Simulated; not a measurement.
# Si2, PBE: a self-consistent calculation at fixed positions

Program: an electronic-structure code (development build), plane waves with its own PAW datasets. The system is an isolated atom, molecule or cluster in a periodic box.

## Input

Lengths are in Å, energies in eV and positions fractional. Keys for the starting density, mixing and convergence are left out.

```yaml
crystal:
  lattice:
    - [9.047928, 0.0, 0.0]
    - [0.0, 9.559606, 0.0]
    - [0.0, 0.0, 9.222208]
  atoms:
    - { symbol: Si, position: [0.434235442, 0.415882733, 0.558856335], spin: 0.5 }
    - { symbol: Si, position: [0.565764558, 0.584117267, 0.441143665], spin: 0.5 }
kpoints:
  mp_grid: { grid: [1, 1, 1], shift: [0.0, 0.0, 0.0] }
magnetization:
  spin_polarized: true
scf:
  occupations: { method: gaussian, width: 0.0699 }
hamiltonian:
  pseudopotentials: { kind: paw }
  xc: pbe
basis:
  ecutwfc: 420
total_charge: -1
```

## Result

- Free energy: -1269.3652 eV per cell, -634.6826 eV per atom (its zero depends on the PAW datasets)
- Energy extrapolated to zero smearing: -1269.3647 eV per cell
- Valence electrons: 9
- k-points at the start of the run: 1
- Spin: collinear
- Total spin moment of the cell: about 1.0 μB

Electrons near each atom are the smooth valence density's integral over a sphere (radii in Å: Si 1.40). The spheres may overlap, only waves up to 11 Å⁻¹ are summed, and the values aren't ionic charges. The spin moments are the program's own, from other spheres that don't overlap.

| Atom | Electrons | Spin moment, μB |
|---|---|---|
| Si 1 | 2.97 | 0.12 |
| Si 2 | 2.97 | 0.12 |

Long-wave Fourier components of the smooth valence density, as its integral over the cell times exp(-iG·r), in electrons:

| h k l | d, Å | Re | Im |
|---|---|---|---|
| 0 1 0 | 9.560 | -6.52 | 0.00 |
| 0 0 1 | 9.222 | -6.95 | 0.00 |
| 1 0 0 | 9.048 | -6.89 | 0.00 |
| 0 1 1 | 6.637 | 6.28 | 0.00 |
| 0 1 -1 | 6.637 | 3.91 | 0.00 |
| 1 1 0 | 6.571 | 3.61 | 0.00 |
| 1 -1 0 | 6.571 | 6.57 | 0.00 |
| 1 0 1 | 6.459 | 6.38 | 0.00 |
| 1 0 -1 | 6.459 | 4.40 | 0.00 |
| 1 1 1 | 5.352 | -4.44 | 0.00 |
| 1 1 -1 | 5.352 | -1.30 | 0.00 |
| 1 -1 1 | 5.352 | -4.96 | 0.00 |
| 1 -1 -1 | 5.352 | -5.36 | 0.00 |
| 0 2 0 | 4.780 | 2.29 | 0.00 |

This state isn't known to be the ground state.
